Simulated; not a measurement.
# TiSe, PBE with spin-orbit coupling: a self-consistent calculation at fixed positions

Program: an electronic-structure code (development build), plane waves with its own PAW datasets. The cell is a known structure type with other elements put in, then strained and with its atoms displaced. It was generated, and needn't be a real material.

## Input

Lengths are in Å, energies in eV and positions fractional. Keys for the starting density, mixing and convergence are left out.

```yaml
crystal:
  lattice:
    - [-0.021887, 2.741918, 2.721608]
    - [2.650679, 0.018929, 2.680792]
    - [2.610256, 2.660679, 0.059353]
  atoms:
    - { symbol: Ti, position: [0.993523, 0.026195, 0.054194], spin: 1, spin_axis: [-0.00567, 0.70972, 0.70446] }
    - { symbol: Se, position: [0.503309, 0.487804, 0.570933] }
kpoints:
  mp_grid: { grid: [6, 6, 6], shift: [0.0, 0.5, 0.5] }
magnetization:
  noncollinear: true
  spin_orbit: true
scf:
  occupations: { method: cold, width: 0.0663 }
hamiltonian:
  pseudopotentials: { kind: paw_fr }
  xc: pbe
basis:
  ecutwfc: 420
```

## Result

- Free energy: -7970.6099 eV per cell, -3985.3049 eV per atom (its zero depends on the PAW datasets)
- Energy extrapolated to zero smearing: -7970.6097 eV per cell
- Valence electrons: 28
- k-points at the start of the run: 216
- Spin: spinor wavefunctions
- Total spin moment of the cell: about (0.0, -0.1, -0.1) μB

Electrons near each atom are the smooth valence density's integral over a sphere (radii in Å: Ti 1.40, Se 1.40). The spheres may overlap, only waves up to 11 Å⁻¹ are summed, and the values aren't ionic charges. The spin moments are the program's own, under a smooth weight round each atom that overlaps its neighbours', so an atom can show some of a neighbour's spin and they needn't add up to the total.

| Atom | Electrons | Spin moment (x, y, z), μB |
|---|---|---|
| Ti 1 | 10.83 | 0.00, -0.07, -0.07 |
| Se 2 | 15.29 | 0.00, 0.00, 0.00 |

Long-wave Fourier components of the smooth valence density, as its integral over the cell times exp(-iG·r), in electrons:

| h k l | d, Å | Re | Im |
|---|---|---|---|
| 1 0 0 | 3.135 | -3.67 | 0.55 |
| 1 1 1 | 3.101 | -3.62 | 0.87 |
| 0 1 0 | 3.073 | -3.71 | -2.10 |
| 0 0 1 | 3.011 | -2.97 | 2.28 |
| 1 0 1 | 2.690 | 15.4 | -6.48 |
| 1 1 0 | 2.670 | 16.6 | -0.27 |
| 0 1 1 | 2.641 | 15.0 | -6.75 |
| 2 1 1 | 1.931 | 11.1 | -4.91 |
| 1 -1 0 | 1.907 | 11.8 | 0.21 |
| 1 2 1 | 1.885 | 10.6 | -4.89 |
| 1 0 -1 | 1.871 | 10.7 | 4.64 |
| 1 1 2 | 1.863 | 7.91 | -8.54 |
| 0 1 -1 | 1.861 | 10.6 | 4.38 |
| 2 0 1 | 1.645 | -2.01 | 1.98 |

This state isn't known to be the ground state.
